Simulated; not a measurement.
# Al16N15, r2SCAN: a self-consistent calculation at fixed positions

Program: an electronic-structure code (development build), plane waves with its own PAW datasets. The cell is a crystal's, with a point defect. It was generated, and needn't be a real material.

## Input

Lengths are in Å, energies in eV and positions fractional. Keys for the starting density, mixing and convergence are left out.

```yaml
crystal:
  lattice:
    - [-4.34031345, 4.34031345, 4.34031345]
    - [4.34031345, -4.34031345, 4.34031345]
    - [4.34031345, 4.34031345, -4.34031345]
  atoms:
    - { symbol: Al, position: [0.0, 0.0, 0.0] }
    - { symbol: Al, position: [0.0, 0.25, 0.75] }
    - { symbol: Al, position: [0.0, 0.5, 0.5] }
    - { symbol: Al, position: [0.0, 0.75, 0.25] }
    - { symbol: Al, position: [0.25, 0.0, 0.75] }
    - { symbol: Al, position: [0.25, 0.25, 0.5] }
    - { symbol: Al, position: [0.25, 0.5, 0.25] }
    - { symbol: Al, position: [0.25, 0.75, 0.0] }
    - { symbol: Al, position: [0.5, 0.0, 0.5] }
    - { symbol: Al, position: [0.5, 0.25, 0.25] }
    - { symbol: Al, position: [0.5, 0.5, 0.0] }
    - { symbol: Al, position: [0.5, 0.75, 0.75] }
    - { symbol: Al, position: [0.75, 0.0, 0.25] }
    - { symbol: Al, position: [0.75, 0.25, 0.0] }
    - { symbol: Al, position: [0.75, 0.5, 0.75] }
    - { symbol: Al, position: [0.75, 0.75, 0.5] }
    - { symbol: "N", position: [0.25, 0.25, 0.25] }
    - { symbol: "N", position: [0.25, 0.5, 0.0] }
    - { symbol: "N", position: [0.25, 0.75, 0.75] }
    - { symbol: "N", position: [0.25, 0.0, 0.5] }
    - { symbol: "N", position: [0.5, 0.25, 0.0] }
    - { symbol: "N", position: [0.5, 0.5, 0.75] }
    - { symbol: "N", position: [0.5, 0.75, 0.5] }
    - { symbol: "N", position: [0.5, 0.0, 0.25] }
    - { symbol: "N", position: [0.75, 0.25, 0.75] }
    - { symbol: "N", position: [0.75, 0.5, 0.5] }
    - { symbol: "N", position: [0.75, 0.75, 0.25] }
    - { symbol: "N", position: [0.75, 0.0, 0.0] }
    - { symbol: "N", position: [0.0, 0.25, 0.5] }
    - { symbol: "N", position: [0.0, 0.5, 0.25] }
    - { symbol: "N", position: [0.0, 0.75, 0.0] }
kpoints:
  mp_grid: { grid: [3, 3, 3], shift: [0.5, 0.5, 0.5] }
magnetization:
  spin_polarized: true
  initial_magnetization: 1.0
scf:
  occupations: { method: gaussian, width: 0.0167 }
hamiltonian:
  pseudopotentials: { kind: paw }
  xc: r2scan
basis:
  ecutwfc: 500
total_charge: 2
```

## Result

- Free energy: -14481.2207 eV per cell, -467.1362 eV per atom (its zero depends on the PAW datasets)
- Energy extrapolated to zero smearing: -14481.2207 eV per cell
- Valence electrons: 121
- k-points at the start of the run: 4
- Spin: collinear
- Total spin moment of the cell: about -1.0 μB

Electrons near each atom are the smooth valence density's integral over a sphere (radii in Å: Al 1.40, N 1.02). The spheres may overlap, only waves up to 11 Å⁻¹ are summed, and the values aren't ionic charges. The spin moments are the program's own, from other spheres that don't overlap.

| Atom | Electrons | Spin moment, μB |
|---|---|---|
| Al 1 | 3.02 | -0.01 |
| Al 2 | 3.02 | -0.01 |
| Al 3 | 3.49 | 0.00 |
| Al 4 | 3.49 | 0.00 |
| Al 5 | 3.02 | -0.01 |
| Al 6 | 3.49 | 0.00 |
| Al 7 | 3.49 | 0.00 |
| Al 8 | 3.49 | 0.00 |
| Al 9 | 3.49 | 0.00 |
| Al 10 | 3.49 | 0.00 |
| Al 11 | 3.49 | 0.00 |
| Al 12 | 3.49 | 0.00 |
| Al 13 | 3.49 | 0.00 |
| Al 14 | 3.49 | 0.00 |
| Al 15 | 3.49 | 0.00 |
| Al 16 | 3.02 | -0.01 |
| N 17 | 5.19 | -0.03 |
| N 18 | 5.19 | -0.03 |
| N 19 | 5.19 | -0.03 |
| N 20 | 5.19 | -0.03 |
| N 21 | 5.19 | -0.03 |
| N 22 | 5.20 | -0.02 |
| N 23 | 5.19 | -0.03 |
| N 24 | 5.20 | -0.02 |
| N 25 | 5.19 | -0.03 |
| N 26 | 5.19 | -0.03 |
| N 27 | 5.19 | -0.03 |
| N 28 | 5.19 | -0.03 |
| N 29 | 5.19 | -0.03 |
| N 30 | 5.20 | -0.02 |
| N 31 | 5.19 | -0.03 |

Long-wave Fourier components of the smooth valence density, as its integral over the cell times exp(-iG·r), in electrons:

| h k l | d, Å | Re | Im |
|---|---|---|---|
| 0 0 1 | 6.138 | 0.00 | -4.86 |
| 0 1 0 | 6.138 | -4.86 | 0.00 |
| 0 1 -1 | 6.138 | 0.00 | 4.86 |
| 1 0 0 | 6.138 | -4.86 | 0.00 |
| 1 0 -1 | 6.138 | 0.00 | 4.86 |
| 1 -1 0 | 6.138 | -4.86 | 0.00 |
| 1 1 -1 | 4.340 | 0.00 | 4.47 |
| 1 -1 1 | 4.340 | 0.00 | -4.47 |
| 1 -1 -1 | 4.340 | 0.00 | 4.47 |
| 0 1 1 | 3.544 | -0.03 | -4.19 |
| 0 1 -2 | 3.544 | 4.19 | -0.03 |
| 0 2 -1 | 3.544 | -0.03 | 4.19 |
| 1 0 1 | 3.544 | -0.03 | -4.19 |
| 1 0 -2 | 3.544 | 4.19 | -0.03 |

This state isn't known to be the ground state.
